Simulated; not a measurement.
# Hg2Se4Sb, a composed functional: a self-consistent calculation at fixed positions

Program: an electronic-structure code (development build), plane waves with its own PAW datasets. The cell is a known structure type with other elements put in, then strained and with its atoms displaced. It was generated, and needn't be a real material.

## Input

Lengths are in Å, energies in eV and positions fractional. Keys for the starting density, mixing and convergence are left out.

```yaml
crystal:
  lattice:
    - [0.013973, 5.829488, 0.00219]
    - [5.816363, 0.013973, -0.011927]
    - [2.927098, 2.91954, -5.837887]
  atoms:
    - { symbol: Hg, position: [0.498107, 0.501339, 0.995345] }
    - { symbol: Hg, position: [0.254363, 0.745613, 0.500582] }
    - { symbol: Se, position: [0.880759, 0.311594, 0.771605] }
    - { symbol: Se, position: [0.690868, 0.657049, 0.218182] }
    - { symbol: Se, position: [0.350721, 0.902441, 0.781756] }
    - { symbol: Se, position: [0.090367, 0.125908, 0.216164] }
    - { symbol: Sb, position: [0.757232, 0.255132, 0.493808] }
kpoints:
  mp_grid: { grid: [2, 2, 2], shift: [0, 0, 0] }
magnetization:
  spin_polarized: false
scf:
  occupations: { method: gaussian, width: 0.2369 }
hamiltonian:
  pseudopotentials: { kind: paw }
  xc: { exchange: pbe, correlation: pbe, exx: { coeff: 0.348 } }
basis:
  ecutwfc: 420
```

## Result

The hybrid ran on the mesh above. Its free energy and density were then corrected to a 4×4×3 mesh, by adding the change that a PBE run showed between the two meshes.

- Free energy: -56001.7901 eV per cell, -8000.2557 eV per atom (its zero depends on the PAW datasets)
- Valence electrons: 119
- k-points at the start of the run: 8
- Spin: not polarised

Electrons near each atom are the smooth valence density's integral over a sphere (radii in Å: Hg 1.40, Se 1.40, Sb 1.40). The spheres may overlap, only waves up to 11 Å⁻¹ are summed, and the values aren't ionic charges.

| Atom | Electrons |
|---|---|
| Hg 1 | 18.59 |
| Hg 2 | 18.48 |
| Se 3 | 15.02 |
| Se 4 | 15.01 |
| Se 5 | 15.01 |
| Se 6 | 15.01 |
| Sb 7 | 13.17 |

Long-wave Fourier components of the smooth valence density, as its integral over the cell times exp(-iG·r), in electrons:

| h k l | d, Å | Re | Im |
|---|---|---|---|
| 0 0 1 | 5.833 | -1.93 | 0.28 |
| 1 0 0 | 5.216 | -8.07 | -1.24 |
| 0 1 1 | 5.214 | -7.78 | -1.15 |
| 1 0 1 | 5.213 | -8.12 | -0.35 |
| 0 1 0 | 5.197 | -9.39 | 1.76 |
| 1 1 1 | 4.127 | -9.18 | 0.96 |
| 1 -1 0 | 4.107 | -9.46 | 2.73 |
| 1 1 2 | 3.373 | 36.1 | 43.9 |
| 1 1 0 | 3.365 | 36.4 | -44.2 |
| 1 -1 -1 | 3.364 | 38.9 | 42.3 |
| 1 -1 1 | 3.353 | 36.7 | -43.4 |
| 0 1 2 | 3.239 | -18.4 | 7.72 |
| 1 0 -1 | 3.236 | -18.4 | 7.97 |
| 1 0 2 | 3.234 | -17.6 | -10.9 |

This state isn't known to be the ground state.
